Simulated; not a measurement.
# Ca2Ir2O6, PBE: a self-consistent calculation at fixed positions

Program: an electronic-structure code (development build), plane waves with its own PAW datasets. The cell is strained, with displaced atoms. It was generated, and needn't be a real material.

## Input

Lengths are in Å, energies in eV and positions fractional. Keys for the starting density, mixing and convergence are left out.

```yaml
crystal:
  lattice:
    - [3.122409, 0.012209, 0.002245]
    - [1.541968, -4.873661, -0.01103]
    - [-0.005224, -0.017949, -7.229537]
  atoms:
    - { symbol: Ca, position: [0.200766, 0.489623, 0.993609] }
    - { symbol: Ca, position: [0.748767, 0.487098, 0.506403] }
    - { symbol: Ir, position: [0.982209, 0.963836, 0.771121] }
    - { symbol: Ir, position: [0.00119, 0.969415, 0.266219] }
    - { symbol: O, position: [0.961496, 0.147448, 0.013715] }
    - { symbol: O, position: [0.030269, 0.878534, 0.503739] }
    - { symbol: O, position: [0.637833, 0.724831, 0.788639] }
    - { symbol: O, position: [0.341718, 0.261259, 0.284051] }
    - { symbol: O, position: [0.592394, 0.784193, 0.228271] }
    - { symbol: O, position: [0.35381, 0.27022, 0.739616] }
kpoints:
  mp_grid: { grid: [6, 4, 3], shift: [0.0, 0.0, 0.0] }
magnetization:
  spin_polarized: false
scf:
  occupations: { method: fermi_dirac }
  lower_state_search: "off"
hamiltonian:
  pseudopotentials: { kind: paw }
  xc: pbe
basis:
  ecutwfc: 420
```

## Result

- Free energy: -30907.6225 eV per cell, -3090.7623 eV per atom (its zero depends on the PAW datasets)
- Energy extrapolated to zero smearing: -30907.5661 eV per cell
- Valence electrons: 90
- k-points at the start of the run: 38
- Spin: not polarised

Electrons near each atom are the smooth valence density's integral over a sphere (radii in Å: Ca 1.40, Ir 1.40, O 0.95). The spheres may overlap, only waves up to 11 Å⁻¹ are summed, and the values aren't ionic charges.

| Atom | Electrons |
|---|---|
| Ca 1 | 8.91 |
| Ca 2 | 8.59 |
| Ir 3 | 16.56 |
| Ir 4 | 17.30 |
| O 5 | 5.76 |
| O 6 | 5.90 |
| O 7 | 5.82 |
| O 8 | 5.69 |
| O 9 | 5.95 |
| O 10 | 5.68 |

Long-wave Fourier components of the smooth valence density, as its integral over the cell times exp(-iG·r), in electrons:

| h k l | d, Å | Re | Im |
|---|---|---|---|
| 0 0 1 | 7.229 | 1.08 | 0.36 |
| 0 1 0 | 4.880 | 17.4 | 3.62 |
| 0 1 1 | 4.054 | -0.95 | -7.03 |
| 0 1 -1 | 4.035 | 0.46 | -1.07 |
| 0 0 2 | 3.615 | -17.9 | 6.62 |
| 1 0 0 | 2.981 | 18.1 | -0.08 |
| 1 1 0 | 2.967 | 11.5 | 3.70 |
| 0 1 2 | 2.912 | -23.6 | -1.69 |
| 0 1 -2 | 2.898 | -21.5 | -7.75 |
| 1 0 -1 | 2.758 | 3.31 | -6.53 |
| 1 0 1 | 2.753 | -0.51 | -6.04 |
| 1 1 1 | 2.745 | -4.46 | 3.50 |
| 1 1 -1 | 2.745 | -0.73 | 3.55 |
| 0 2 0 | 2.440 | 7.68 | 9.71 |

This state isn't known to be the ground state.
